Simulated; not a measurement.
# I4S4O2, r2SCAN: a self-consistent calculation at fixed positions

Program: an electronic-structure code (development build), plane waves with its own PAW datasets. The cell is a known structure type with other elements put in, at an estimated volume, with no exact symmetry. It was generated, and needn't be a real material.

## Input

Lengths are in Å, energies in eV and positions fractional. Keys for the starting density, mixing and convergence are left out.

```yaml
crystal:
  lattice:
    - [-0.06203738, 0.00244501, 5.93762017]
    - [6.77762399, 0.05141185, -0.07101965]
    - [3.46475844, 6.02750448, -3.0018739]
  atoms:
    - { symbol: I, position: [0.845481, 0.290731, 0.713496] }
    - { symbol: I, position: [0.138377, 0.665008, 0.331502] }
    - { symbol: I, position: [0.631976, 0.008522, 0.297276] }
    - { symbol: I, position: [0.347558, 0.984068, 0.7024] }
    - { symbol: S, position: [0.61338, 0.568406, 0.159858] }
    - { symbol: S, position: [0.438868, 0.406627, 0.830388] }
    - { symbol: S, position: [0.923246, 0.765506, 0.805993] }
    - { symbol: S, position: [0.082647, 0.249726, 0.174588] }
    - { symbol: O, position: [0.28, 0.509474, 0.006402] }
    - { symbol: O, position: [0.741478, 0.513172, 0.006004] }
kpoints:
  mp_grid: { grid: [4, 3, 3], shift: [0.5, 0.5, 0.0] }
magnetization:
  spin_polarized: false
scf:
  occupations: { method: fermi_dirac, width: 0.1036 }
  lower_state_search: "off"
hamiltonian:
  pseudopotentials: { kind: paw }
  xc: r2scan
basis:
  ecutwfc: 500
```

## Result

- Free energy: -34859.4763 eV per cell, -3485.9476 eV per atom (its zero depends on the PAW datasets)
- Energy extrapolated to zero smearing: -34859.3374 eV per cell
- Valence electrons: 104
- k-points at the start of the run: 18
- Spin: not polarised

Electrons near each atom are the smooth valence density's integral over a sphere (radii in Å: I 1.40, S 1.32, O 0.95). The spheres may overlap, only waves up to 11 Å⁻¹ are summed, and the values aren't ionic charges.

| Atom | Electrons |
|---|---|
| I 1 | 14.92 |
| I 2 | 14.96 |
| I 3 | 14.92 |
| I 4 | 14.93 |
| S 5 | 5.26 |
| S 6 | 4.88 |
| S 7 | 4.85 |
| S 8 | 4.83 |
| O 9 | 5.41 |
| O 10 | 5.53 |

Long-wave Fourier components of the smooth valence density, as its integral over the cell times exp(-iG·r), in electrons:

| h k l | d, Å | Re | Im |
|---|---|---|---|
| 0 0 1 | 6.003 | 0.56 | 1.44 |
| 0 1 1 | 5.939 | -1.16 | 0.70 |
| 0 1 0 | 5.863 | -0.74 | -0.74 |
| 1 0 0 | 5.324 | -1.42 | 0.84 |
| 1 0 -1 | 5.319 | -3.19 | 2.79 |
| 1 -1 -1 | 4.512 | 3.30 | -0.66 |
| 1 1 0 | 4.420 | -0.33 | 1.04 |
| 1 -1 -2 | 3.623 | 27.1 | 4.86 |
| 1 -1 0 | 3.591 | -27.2 | -0.10 |
| 1 1 1 | 3.577 | 27.7 | 2.72 |
| 1 1 -1 | 3.541 | -24.3 | -9.87 |
| 0 1 2 | 3.469 | -33.8 | 2.38 |
| 0 1 -1 | 3.423 | -28.9 | -5.09 |
| 0 2 1 | 3.388 | -15.1 | -3.66 |

This state isn't known to be the ground state.
